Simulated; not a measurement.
# K2F6RhNa, a composed functional: a self-consistent calculation at fixed positions

Program: an electronic-structure code (development build), plane waves with its own PAW datasets. The cell matches entry 1539957 of the Crystallography Open Database, at 1.005 times its volume per atom.

## Input

Lengths are in Å, energies in eV and positions fractional. Keys for the starting density, mixing and convergence are left out.

```yaml
crystal:
  lattice:
    - [0.0, 4.188113, 4.188113]
    - [4.188113, 0.0, 4.188113]
    - [4.188113, 4.188113, 0.0]
  atoms:
    - { symbol: K, position: [0.25, 0.25, 0.25] }
    - { symbol: K, position: [0.75, 0.75, 0.75] }
    - { symbol: F, position: [0.762, 0.238, 0.238] }
    - { symbol: F, position: [0.238, 0.762, 0.238] }
    - { symbol: F, position: [0.238, 0.762, 0.762] }
    - { symbol: F, position: [0.762, 0.238, 0.762] }
    - { symbol: F, position: [0.238, 0.238, 0.762] }
    - { symbol: F, position: [0.762, 0.762, 0.238] }
    - { symbol: Rh, position: [0.0, 0.0, 0.0] }
    - { symbol: Na, position: [0.5, 0.5, 0.5] }
kpoints:
  mp_grid: { grid: [4, 4, 4], shift: [0.0, 0.0, 0.0] }
magnetization:
  spin_polarized: false
scf:
  occupations: { method: fermi_dirac, width: 0.026 }
  lower_state_search: "off"
hamiltonian:
  pseudopotentials: { kind: paw }
  xc:
    exchange: { pbe: { weight: 1.0, kappa: 0.709, mu: 0.2163 } }
    correlation: pbesol
basis:
  ecutwfc: 420
```

## Result

- Free energy: -15834.6722 eV per cell, -1583.4672 eV per atom (its zero depends on the PAW datasets)
- Energy extrapolated to zero smearing: -15834.6722 eV per cell
- Valence electrons: 86
- k-points at the start of the run: 8
- Spin: not polarised

Electrons near each atom are the smooth valence density's integral over a sphere (radii in Å: K 1.40, F 0.96, Rh 1.40, Na 1.40). The spheres may overlap, only waves up to 11 Å⁻¹ are summed, and the values aren't ionic charges.

| Atom | Electrons |
|---|---|
| K 1 | 7.81 |
| K 2 | 7.81 |
| F 3 | 6.70 |
| F 4 | 6.70 |
| F 5 | 6.70 |
| F 6 | 6.70 |
| F 7 | 6.70 |
| F 8 | 6.70 |
| Rh 9 | 16.61 |
| Na 10 | 8.61 |

Long-wave Fourier components of the smooth valence density, as its integral over the cell times exp(-iG·r), in electrons:

| h k l | d, Å | Re | Im |
|---|---|---|---|
| 0 0 1 | 4.836 | 8.92 | 0.00 |
| 0 1 0 | 4.836 | 8.92 | 0.00 |
| 1 0 0 | 4.836 | 8.92 | 0.00 |
| 1 1 1 | 4.836 | 8.92 | 0.00 |
| 0 1 1 | 4.188 | 20.2 | 0.00 |
| 1 0 1 | 4.188 | 20.2 | 0.00 |
| 1 1 0 | 4.188 | 20.2 | 0.00 |
| 0 1 -1 | 2.961 | 16.3 | 0.00 |
| 1 0 -1 | 2.961 | 16.3 | 0.00 |
| 1 1 2 | 2.961 | 16.3 | 0.00 |
| 1 -1 0 | 2.961 | 16.3 | 0.00 |
| 1 2 1 | 2.961 | 16.3 | 0.00 |
| 2 1 1 | 2.961 | 16.3 | 0.00 |
| 0 1 2 | 2.526 | 2.12 | 0.00 |

This state isn't known to be the ground state.
